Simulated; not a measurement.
# SbP, PBE: a self-consistent calculation at fixed positions

Program: an electronic-structure code (development build), plane waves with its own PAW datasets. The cell is a known structure type with other elements put in, then strained and with its atoms displaced. It was generated, and needn't be a real material.

## Input

Lengths are in Å, energies in eV and positions fractional. Keys for the starting density, mixing and convergence are left out.

```yaml
crystal:
  lattice:
    - [0.00845, 2.477475, 2.478549]
    - [2.46463, 0.019588, 2.46741]
    - [2.492226, 2.493932, -0.008008]
  atoms:
    - { symbol: Sb, position: [0.504715, 0.519837, 0.463578] }
    - { symbol: P, position: [0.005252, 0.024132, 0.990615] }
kpoints:
  mp_grid: { grid: [6, 6, 6], shift: [0.0, 0.5, 0.5] }
magnetization:
  spin_polarized: false
scf:
  occupations: { method: fermi_dirac }
  lower_state_search: "off"
hamiltonian:
  pseudopotentials: { kind: paw }
  xc: pbe
basis:
  ecutwfc: 420
```

## Result

- Free energy: -7237.7695 eV per cell, -3618.8848 eV per atom (its zero depends on the PAW datasets)
- Energy extrapolated to zero smearing: -7237.7587 eV per cell
- Valence electrons: 20
- k-points at the start of the run: 108
- Spin: not polarised

Electrons near each atom are the smooth valence density's integral over a sphere (radii in Å: Sb 1.40, P 1.39). The spheres may overlap, only waves up to 11 Å⁻¹ are summed, and the values aren't ionic charges.

| Atom | Electrons |
|---|---|
| Sb 1 | 13.72 |
| P 2 | 5.34 |

Long-wave Fourier components of the smooth valence density, as its integral over the cell times exp(-iG·r), in electrons:

| h k l | d, Å | Re | Im |
|---|---|---|---|
| 0 0 1 | 2.879 | -6.69 | -1.84 |
| 1 1 1 | 2.866 | -6.88 | -0.84 |
| 1 0 0 | 2.853 | -6.88 | 0.20 |
| 0 1 0 | 2.836 | -6.81 | 0.81 |
| 1 1 0 | 2.477 | 8.47 | -1.35 |
| 1 0 1 | 2.476 | 8.43 | 1.49 |
| 0 1 1 | 2.474 | 8.53 | 0.66 |
| 1 1 2 | 1.763 | 4.72 | 1.47 |
| 1 0 -1 | 1.757 | 4.76 | -1.26 |
| 2 1 1 | 1.752 | 4.89 | 0.22 |
| 0 1 -1 | 1.750 | 4.59 | -1.69 |
| 1 2 1 | 1.744 | 4.84 | -0.24 |
| 1 -1 0 | 1.737 | 4.80 | 0.46 |
| 0 1 2 | 1.501 | -3.91 | -1.27 |

This state isn't known to be the ground state.
